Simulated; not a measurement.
# BrOsPd2, PBE: a self-consistent calculation at fixed positions

Program: an electronic-structure code (development build), plane waves with its own PAW datasets. The cell is a known structure type with other elements put in, then strained and with its atoms displaced. It was generated, and needn't be a real material.

## Input

Lengths are in Å, energies in eV and positions fractional. Keys for the starting density, mixing and convergence are left out.

```yaml
crystal:
  lattice:
    - [0.037553, 3.278934, 3.183248]
    - [3.384042, 0.02252, 3.198281]
    - [3.375607, 3.285533, 0.030955]
  atoms:
    - { symbol: Br, position: [0.018501, 0.984216, 0.953954] }
    - { symbol: Os, position: [0.50008, 0.502476, 0.554855] }
    - { symbol: Pd, position: [0.231614, 0.258105, 0.241603] }
    - { symbol: Pd, position: [0.765121, 0.767017, 0.771179] }
kpoints:
  mp_grid: { grid: [5, 5, 5], shift: [0.0, 0.5, 0.5] }
magnetization:
  spin_polarized: false
scf:
  occupations: { method: fermi_dirac, width: 0.0475 }
  lower_state_search: "off"
hamiltonian:
  pseudopotentials: { kind: paw }
  xc: pbe
basis:
  ecutwfc: 420
```

## Result

- Free energy: -28109.0701 eV per cell, -7027.2675 eV per atom (its zero depends on the PAW datasets)
- Energy extrapolated to zero smearing: -28109.0469 eV per cell
- Valence electrons: 59
- k-points at the start of the run: 63
- Spin: not polarised

Electrons near each atom are the smooth valence density's integral over a sphere (radii in Å: Br 1.40, Os 1.40, Pd 1.40). The spheres may overlap, only waves up to 11 Å⁻¹ are summed, and the values aren't ionic charges.

| Atom | Electrons |
|---|---|
| Br 1 | 6.12 |
| Os 2 | 14.53 |
| Pd 3 | 17.26 |
| Pd 4 | 17.27 |

Long-wave Fourier components of the smooth valence density, as its integral over the cell times exp(-iG·r), in electrons:

| h k l | d, Å | Re | Im |
|---|---|---|---|
| 1 1 1 | 3.807 | -12.6 | 5.57 |
| 0 1 0 | 3.772 | -6.42 | 0.49 |
| 0 0 1 | 3.758 | -4.15 | 4.68 |
| 1 0 0 | 3.750 | -4.33 | -0.40 |
| 0 1 1 | 3.361 | -12.4 | 0.64 |
| 1 0 1 | 3.271 | -11.9 | -2.09 |
| 1 1 0 | 3.175 | -11.4 | 1.46 |
| 1 1 2 | 2.354 | 23.6 | -6.14 |
| 1 -1 0 | 2.334 | 26.1 | 1.41 |
| 1 2 1 | 2.324 | 24.6 | -5.18 |
| 1 0 -1 | 2.292 | 25.1 | 2.54 |
| 2 1 1 | 2.284 | 24.0 | -3.71 |
| 0 1 -1 | 2.273 | 24.9 | 1.12 |
| 1 2 2 | 2.025 | 1.81 | 2.80 |

This state isn't known to be the ground state.
